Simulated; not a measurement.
# Pb4As2O6Cl4, a composed functional: a self-consistent calculation at fixed positions

Program: an electronic-structure code (development build), plane waves with its own PAW datasets. The cell is a known structure type with other elements put in, at an estimated volume, with no exact symmetry. It was generated, and needn't be a real material.

## Input

Lengths are in Å, energies in eV and positions fractional. Keys for the starting density, mixing and convergence are left out.

```yaml
crystal:
  lattice:
    - [6.47112475, 0.08277413, 0.02589257]
    - [0.0713458, 5.60613977, 0.03238197]
    - [-0.07544142, 0.05301759, 9.53244975]
  atoms:
    - { symbol: Pb, position: [0.277615, 0.259639, 0.443196] }
    - { symbol: Pb, position: [0.720836, 0.724077, 0.557331] }
    - { symbol: Pb, position: [0.534532, 0.239325, 0.837114] }
    - { symbol: Pb, position: [0.46237, 0.757002, 0.17137] }
    - { symbol: As, position: [0.778931, 0.244078, 0.315982] }
    - { symbol: As, position: [0.2124, 0.735262, 0.684861] }
    - { symbol: O, position: [0.73428, 0.247922, 0.126612] }
    - { symbol: O, position: [0.25834, 0.74941, 0.876927] }
    - { symbol: O, position: [0.599238, 0.005259, 0.352452] }
    - { symbol: O, position: [0.396481, 0.519174, 0.647549] }
    - { symbol: O, position: [0.388993, 0.99929, 0.644433] }
    - { symbol: O, position: [0.592867, 0.487902, 0.356151] }
    - { symbol: Cl, position: [0.242395, 0.236273, 0.090267] }
    - { symbol: Cl, position: [0.779733, 0.751114, 0.902482] }
    - { symbol: Cl, position: [0.886735, 0.23926, 0.667319] }
    - { symbol: Cl, position: [0.118077, 0.749218, 0.332707] }
kpoints:
  mp_grid: { grid: [3, 3, 2], shift: [0.5, 0.0, 0.5] }
magnetization:
  spin_polarized: false
scf:
  occupations: { method: methfessel_paxton, width: 0.165 }
  lower_state_search: "off"
hamiltonian:
  pseudopotentials: { kind: paw }
  xc: { exchange: slater, correlation: pbe }
basis:
  ecutwfc: 420
```

## Result

- Free energy: -62880.9282 eV per cell, -3930.0580 eV per atom (its zero depends on the PAW datasets)
- Energy extrapolated to zero smearing: -62880.9199 eV per cell
- Valence electrons: 150
- k-points at the start of the run: 9
- Spin: not polarised

Electrons near each atom are the smooth valence density's integral over a sphere (radii in Å: Pb 1.40, As 1.40, O 0.95, Cl 1.28). The spheres may overlap, only waves up to 11 Å⁻¹ are summed, and the values aren't ionic charges.

| Atom | Electrons |
|---|---|
| Pb 1 | 11.76 |
| Pb 2 | 11.75 |
| Pb 3 | 11.72 |
| Pb 4 | 11.77 |
| As 5 | 14.84 |
| As 6 | 14.92 |
| O 7 | 5.43 |
| O 8 | 5.40 |
| O 9 | 5.57 |
| O 10 | 5.66 |
| O 11 | 5.51 |
| O 12 | 5.58 |
| Cl 13 | 6.00 |
| Cl 14 | 5.98 |
| Cl 15 | 6.08 |
| Cl 16 | 6.10 |

Long-wave Fourier components of the smooth valence density, as its integral over the cell times exp(-iG·r), in electrons:

| h k l | d, Å | Re | Im |
|---|---|---|---|
| 0 0 1 | 9.532 | -24.1 | -0.09 |
| 1 0 0 | 6.470 | -30.1 | -0.99 |
| 0 1 0 | 5.604 | -0.92 | -0.04 |
| 1 0 -1 | 5.363 | -18.4 | -1.90 |
| 1 0 1 | 5.343 | 14.4 | 1.99 |
| 0 1 1 | 4.855 | -13.8 | -2.06 |
| 0 1 -1 | 4.808 | 20.4 | 1.34 |
| 0 0 2 | 4.766 | -18.2 | 0.74 |
| 1 1 0 | 4.291 | 15.7 | 1.78 |
| 1 -1 0 | 4.183 | -16.4 | -0.89 |
| 1 1 1 | 3.921 | -7.06 | 0.42 |
| 1 1 -1 | 3.904 | 17.2 | 1.71 |
| 1 -1 -1 | 3.846 | -18.9 | -1.42 |
| 1 0 -2 | 3.845 | 17.0 | 0.32 |

This state isn't known to be the ground state.
